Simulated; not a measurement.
# Ti2O2, PBE +U: a self-consistent calculation at fixed positions

Program: an electronic-structure code (development build), plane waves with its own PAW datasets. The cell is a known structure type with other elements put in, at an estimated volume. It was generated, and needn't be a real material.

## Input

Lengths are in Å, energies in eV and positions fractional. Keys for the starting density, mixing and convergence are left out.

```yaml
crystal:
  lattice:
    - [2.28236544, 2.28236544, 0.0]
    - [-2.28236544, 2.28236544, 0.0]
    - [0.0, 0.0, 4.56473088]
  atoms:
    - { symbol: Ti, position: [0.0, 0.0, 0.0], spin: 2.0 }
    - { symbol: Ti, position: [0.5, 0.5, 0.5], spin: 2.0 }
    - { symbol: O, position: [0.0, 0.0, 0.5] }
    - { symbol: O, position: [0.5, 0.5, 0.0] }
kpoints:
  mp_grid: { grid: [6, 6, 4], shift: [0.0, 0.0, 0.0] }
magnetization:
  spin_polarized: true
scf:
  occupations: { method: gaussian, width: 0.0107 }
hamiltonian:
  pseudopotentials: { kind: paw }
  xc: pbe
  hubbard:
    projectors: all-electron-ortho-atomic
    sites: [{ species: Ti, l: d, u_eff: 5.46 }]
basis:
  ecutwfc: 420
```

## Result

- Free energy: -6132.3205 eV per cell, -1533.0801 eV per atom (its zero depends on the PAW datasets)
- Energy extrapolated to zero smearing: -6132.3205 eV per cell
- Valence electrons: 36
- k-points at the start of the run: 76 (the crystal's symmetry wasn't imposed)
- Spin: collinear
- Total spin moment of the cell: about 0.0 μB

Electrons near each atom are the smooth valence density's integral over a sphere (radii in Å: Ti 1.40, O 0.95). The spheres may overlap, only waves up to 11 Å⁻¹ are summed, and the values aren't ionic charges. The spin moments are the program's own, from other spheres that don't overlap.

| Atom | Electrons | Spin moment, μB |
|---|---|---|
| Ti 1 | 10.86 | -1.44 |
| Ti 2 | 10.86 | 1.44 |
| O 3 | 5.73 | 0.00 |
| O 4 | 5.73 | 0.00 |

Long-wave Fourier components of the smooth valence density, as its integral over the cell times exp(-iG·r), in electrons:

| h k l | d, Å | Re | Im |
|---|---|---|---|
| 0 1 1 | 2.635 | 5.10 | 0.00 |
| 0 1 -1 | 2.635 | 4.92 | 0.00 |
| 1 0 1 | 2.635 | 4.95 | 0.00 |
| 1 0 -1 | 2.635 | 4.95 | 0.00 |
| 0 0 2 | 2.282 | 18.5 | 0.00 |
| 1 1 0 | 2.282 | 18.7 | 0.00 |
| 1 -1 0 | 2.282 | 18.7 | 0.00 |
| 0 2 0 | 1.614 | 11.4 | 0.00 |
| 1 1 2 | 1.614 | 11.5 | 0.00 |
| 1 1 -2 | 1.614 | 11.0 | 0.00 |
| 1 -1 2 | 1.614 | 11.0 | 0.00 |
| 1 -1 -2 | 1.614 | 11.5 | 0.00 |
| 2 0 0 | 1.614 | 11.1 | 0.00 |
| 0 1 3 | 1.376 | 2.09 | 0.00 |

This state isn't known to be the ground state.
